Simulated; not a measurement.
# NaRhRb2F6, a composed functional: a self-consistent calculation at fixed positions

Program: an electronic-structure code (development build), plane waves with its own PAW datasets. The cell is strained, with displaced atoms. It was generated, and needn't be a real material.

## Input

Lengths are in Å, energies in eV and positions fractional. Keys for the starting density, mixing and convergence are left out.

```yaml
crystal:
  lattice:
    - [-0.115449, 4.20299, 4.163088]
    - [4.257741, -0.062021, 4.109659]
    - [4.363102, 4.254922, -0.167381]
  atoms:
    - { symbol: Na, position: [0.507536, 0.47538, 0.47292] }
    - { symbol: Rh, position: [0.031279, 0.003134, 0.972] }
    - { symbol: Rb, position: [0.268473, 0.253463, 0.267032] }
    - { symbol: Rb, position: [0.75385, 0.736505, 0.713466] }
    - { symbol: F, position: [0.775943, 0.197987, 0.228358] }
    - { symbol: F, position: [0.265209, 0.725173, 0.195905] }
    - { symbol: F, position: [0.27576, 0.782466, 0.719722] }
    - { symbol: F, position: [0.764584, 0.242033, 0.769665] }
    - { symbol: F, position: [0.225937, 0.255379, 0.742098] }
    - { symbol: F, position: [0.794332, 0.718101, 0.254142] }
kpoints:
  mp_grid: { grid: [2, 2, 2], shift: [0, 0, 0] }
magnetization:
  spin_polarized: false
scf:
  occupations: { method: fermi_dirac }
hamiltonian:
  pseudopotentials: { kind: paw }
  xc: { exchange: pbesol, correlation: pbesol, exx: { coeff: 0.158 } }
basis:
  ecutwfc: 420
```

## Result

The hybrid ran on the mesh above. Its free energy and density were then corrected to a 4×4×4 mesh, by adding the change that a PBEsol run showed between the two meshes.

- Free energy: -19102.0224 eV per cell, -1910.2022 eV per atom (its zero depends on the PAW datasets)
- Valence electrons: 86
- k-points at the start of the run: 8
- Spin: not polarised

Electrons near each atom are the smooth valence density's integral over a sphere (radii in Å: Na 1.40, Rh 1.40, Rb 1.40, F 0.96). The spheres may overlap, only waves up to 11 Å⁻¹ are summed, and the values aren't ionic charges.

| Atom | Electrons |
|---|---|
| Na 1 | 8.46 |
| Rh 2 | 16.47 |
| Rb 3 | 7.48 |
| Rb 4 | 7.48 |
| F 5 | 6.71 |
| F 6 | 6.73 |
| F 7 | 6.69 |
| F 8 | 6.71 |
| F 9 | 6.76 |
| F 10 | 6.68 |

Long-wave Fourier components of the smooth valence density, as its integral over the cell times exp(-iG·r), in electrons:

| h k l | d, Å | Re | Im |
|---|---|---|---|
| 0 0 1 | 5.069 | 5.99 | 1.20 |
| 1 0 0 | 4.985 | 8.00 | -2.40 |
| 0 1 0 | 4.906 | 6.63 | -1.39 |
| 1 1 1 | 4.810 | 18.0 | -1.81 |
| 0 1 1 | 4.364 | 20.9 | 4.38 |
| 1 0 1 | 4.259 | 21.4 | -0.06 |
| 1 1 0 | 4.215 | 20.5 | -2.90 |
| 1 0 -1 | 3.113 | 14.3 | -4.30 |
| 1 -1 0 | 3.053 | 14.6 | -1.08 |
| 1 1 2 | 3.043 | 15.1 | 0.85 |
| 0 1 -1 | 3.037 | 14.2 | -4.25 |
| 1 2 1 | 2.957 | 13.8 | 2.39 |
| 2 1 1 | 2.956 | 14.1 | -2.29 |
| 0 1 2 | 2.660 | 9.22 | 1.29 |

This state isn't known to be the ground state.
